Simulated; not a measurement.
# SnMg2, HSE06 with spin-orbit coupling: a self-consistent calculation at fixed positions

Program: an electronic-structure code (development build), plane waves with its own PAW datasets. The cell is strained, with displaced atoms. It was generated, and needn't be a real material.

## Input

Lengths are in Å, energies in eV and positions fractional. Keys for the starting density, mixing and convergence are left out.

```yaml
crystal:
  lattice:
    - [-0.118123, 3.310119, 3.370463]
    - [3.308388, -0.069854, 3.322194]
    - [3.299906, 3.253368, -0.061372]
  atoms:
    - { symbol: Sn, position: [0.012327, 0.977463, 0.013906] }
    - { symbol: Mg, position: [0.261648, 0.233936, 0.267803] }
    - { symbol: Mg, position: [0.748901, 0.739554, 0.766561] }
kpoints:
  mp_grid: { grid: [3, 3, 3], shift: [0, 0, 0] }
magnetization:
  noncollinear: true
  spin_orbit: true
scf:
  occupations: { method: gaussian, width: 0.0814 }
hamiltonian:
  pseudopotentials: { kind: paw_fr }
  xc: hse06
basis:
  ecutwfc: 420
```

## Result

The hybrid ran on the mesh above. Its free energy and density were then corrected to a 5×5×5 mesh, by adding the change that a PBE run showed between the two meshes.

- Free energy: -9875.2912 eV per cell, -3291.7637 eV per atom (its zero depends on the PAW datasets)
- Valence electrons: 34
- k-points at the start of the run: 14
- Spin: spinor wavefunctions, with every site's spin moment under 0.01 μB

Electrons near each atom are the smooth valence density's integral over a sphere (radii in Å: Sn 1.40, Mg 1.40). The spheres may overlap, only waves up to 11 Å⁻¹ are summed, and the values aren't ionic charges.

| Atom | Electrons |
|---|---|
| Sn 1 | 12.49 |
| Mg 2 | 8.86 |
| Mg 3 | 8.86 |

Long-wave Fourier components of the smooth valence density, as its integral over the cell times exp(-iG·r), in electrons:

| h k l | d, Å | Re | Im |
|---|---|---|---|
| 1 0 0 | 3.956 | 9.49 | -0.77 |
| 0 1 0 | 3.882 | 10.2 | 1.44 |
| 0 0 1 | 3.867 | 9.87 | -0.86 |
| 1 1 1 | 3.774 | 10.2 | -0.25 |
| 1 1 0 | 3.376 | -5.73 | -0.16 |
| 0 1 1 | 3.360 | -5.76 | 0.86 |
| 1 0 1 | 3.315 | -5.77 | 0.60 |
| 1 0 -1 | 2.421 | 19.2 | 1.02 |
| 1 -1 0 | 2.406 | 19.0 | -2.88 |
| 0 1 -1 | 2.371 | 18.6 | 3.84 |
| 2 1 1 | 2.360 | 18.8 | -1.78 |
| 1 2 1 | 2.344 | 18.8 | 1.06 |
| 1 1 2 | 2.316 | 18.5 | -2.75 |
| 1 -1 -1 | 2.064 | 5.91 | -0.71 |

This state isn't known to be the ground state.
